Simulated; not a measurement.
# BiCs2Cl6Na, PBE: a self-consistent calculation at fixed positions

Program: an electronic-structure code (development build), plane waves with its own PAW datasets. The cell is a known structure type with other elements put in, at an estimated volume. It was generated, and needn't be a real material.

## Input

Lengths are in Å, energies in eV and positions fractional. Keys for the starting density, mixing and convergence are left out.

```yaml
crystal:
  lattice:
    - [0.0, 5.308951, 5.308951]
    - [5.308951, 0.0, 5.308951]
    - [5.308951, 5.308951, 0.0]
  atoms:
    - { symbol: Bi, position: [0.5, 0.5, 0.5] }
    - { symbol: Cs, position: [0.25, 0.25, 0.25] }
    - { symbol: Cs, position: [0.75, 0.75, 0.75] }
    - { symbol: Cl, position: [0.73859, 0.26141, 0.26141] }
    - { symbol: Cl, position: [0.26141, 0.73859, 0.26141] }
    - { symbol: Cl, position: [0.26141, 0.73859, 0.73859] }
    - { symbol: Cl, position: [0.73859, 0.26141, 0.73859] }
    - { symbol: Cl, position: [0.26141, 0.26141, 0.73859] }
    - { symbol: Cl, position: [0.73859, 0.73859, 0.26141] }
    - { symbol: Na, position: [0.0, 0.0, 0.0] }
kpoints:
  mp_grid: { grid: [3, 3, 3], shift: [0.0, 0.0, 0.0] }
magnetization:
  spin_polarized: false
scf:
  occupations: { method: fermi_dirac }
  lower_state_search: "off"
hamiltonian:
  pseudopotentials: { kind: paw }
  xc: pbe
basis:
  ecutwfc: 420
```

## Result

- Free energy: -31716.7108 eV per cell, -3171.6711 eV per atom (its zero depends on the PAW datasets)
- Energy extrapolated to zero smearing: -31716.7108 eV per cell
- Valence electrons: 84
- k-points at the start of the run: 4
- Spin: not polarised

Electrons near each atom are the smooth valence density's integral over a sphere (radii in Å: Bi 1.40, Cs 1.40, Cl 1.28, Na 1.40). The spheres may overlap, only waves up to 11 Å⁻¹ are summed, and the values aren't ionic charges.

| Atom | Electrons |
|---|---|
| Bi 1 | 12.85 |
| Cs 2 | 6.68 |
| Cs 3 | 6.68 |
| Cl 4 | 6.27 |
| Cl 5 | 6.27 |
| Cl 6 | 6.27 |
| Cl 7 | 6.27 |
| Cl 8 | 6.27 |
| Cl 9 | 6.27 |
| Na 10 | 8.27 |

Long-wave Fourier components of the smooth valence density, as its integral over the cell times exp(-iG·r), in electrons:

| h k l | d, Å | Re | Im |
|---|---|---|---|
| 0 1 0 | 6.130 | -6.86 | 0.00 |
| 1 0 0 | 6.130 | -6.86 | 0.00 |
| 1 1 1 | 6.130 | -6.86 | 0.00 |
| 0 0 1 | 6.130 | -6.86 | 0.00 |
| 0 1 1 | 5.309 | 18.9 | 0.00 |
| 1 0 1 | 5.309 | 18.9 | 0.00 |
| 1 1 0 | 5.309 | 18.9 | 0.00 |
| 1 2 1 | 3.754 | 16.3 | 0.00 |
| 1 -1 0 | 3.754 | 16.3 | 0.00 |
| 2 1 1 | 3.754 | 16.3 | 0.00 |
| 0 1 -1 | 3.754 | 16.3 | 0.00 |
| 1 0 -1 | 3.754 | 16.3 | 0.00 |
| 1 1 2 | 3.754 | 16.3 | 0.00 |
| 0 2 1 | 3.201 | -1.00 | 0.00 |

This state isn't known to be the ground state.
